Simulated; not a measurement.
# In2Ag4Dy2, PBE: a self-consistent calculation at fixed positions

Program: an electronic-structure code (development build), plane waves with its own PAW datasets. The cell is a known structure type with other elements put in, at an estimated volume. It was generated, and needn't be a real material.

## Input

Lengths are in Å, energies in eV and positions fractional. Keys for the starting density, mixing and convergence are left out.

```yaml
crystal:
  lattice:
    - [3.55112522, 3.55112522, 7.10225044]
    - [-3.55112522, 3.55112522, 0.0]
    - [3.55112522, 3.55112522, 0.0]
  atoms:
    - { symbol: In, position: [0.0, 0.5, 0.5] }
    - { symbol: In, position: [0.5, 0.0, 0.5] }
    - { symbol: Ag, position: [0.25, 0.0, 0.25] }
    - { symbol: Ag, position: [0.75, 0.5, 0.25] }
    - { symbol: Ag, position: [0.25, 0.5, 0.75] }
    - { symbol: Ag, position: [0.75, 0.0, 0.75] }
    - { symbol: Dy, position: [0.0, 0.0, 0.0], spin: 5.0 }
    - { symbol: Dy, position: [0.5, 0.5, 0.0], spin: 5.0 }
kpoints:
  mp_grid: { grid: [3, 4, 5], shift: [0.5, 0.5, 0.0] }
magnetization:
  spin_polarized: true
  magnetic_field: -53.79
scf:
  occupations: { method: fermi_dirac }
hamiltonian:
  pseudopotentials: { kind: paw }
  xc: pbe
basis:
  ecutwfc: 420
```

## Result

- Free energy: -62771.6675 eV per cell, -7846.4584 eV per atom (its zero depends on the PAW datasets)
- Energy extrapolated to zero smearing: -62771.4749 eV per cell
- Valence electrons: 142
- k-points at the start of the run: 16
- Spin: collinear
- Total spin moment of the cell: about -9.4 μB

Electrons near each atom are the smooth valence density's integral over a sphere (radii in Å: In 1.40, Ag 1.40, Dy 1.40). The spheres may overlap, only waves up to 11 Å⁻¹ are summed, and the values aren't ionic charges. The spin moments are the program's own, from other spheres that don't overlap.

| Atom | Electrons | Spin moment, μB |
|---|---|---|
| In 1 | 11.43 | 0.00 |
| In 2 | 11.43 | 0.00 |
| Ag 3 | 18.08 | 0.00 |
| Ag 4 | 18.08 | 0.00 |
| Ag 5 | 18.08 | 0.00 |
| Ag 6 | 18.08 | 0.00 |
| Dy 7 | 17.77 | -4.63 |
| Dy 8 | 17.77 | -4.63 |

Long-wave Fourier components of the smooth valence density, as its integral over the cell times exp(-iG·r), in electrons:

| h k l | d, Å | Re | Im |
|---|---|---|---|
| 2 0 1 | 4.101 | 11.2 | 0.00 |
| 0 0 1 | 4.101 | 11.2 | 0.00 |
| 1 1 0 | 4.101 | 11.2 | 0.00 |
| 1 -1 0 | 4.101 | 11.2 | 0.00 |
| 1 1 1 | 3.551 | -11.0 | 0.00 |
| 1 -1 1 | 3.551 | -11.0 | 0.00 |
| 2 0 0 | 3.551 | -11.0 | 0.00 |
| 2 0 2 | 2.511 | 77.8 | 0.00 |
| 0 2 0 | 2.511 | 77.8 | 0.00 |
| 1 1 -1 | 2.511 | 77.8 | 0.00 |
| 3 1 1 | 2.511 | 77.8 | 0.00 |
| 3 -1 1 | 2.511 | 77.8 | 0.00 |
| 1 -1 -1 | 2.511 | 77.8 | 0.00 |
| 1 1 2 | 2.141 | 8.36 | 0.00 |

This state isn't known to be the ground state. An open f shell has many self-consistent states, and a run often ends in a higher one.
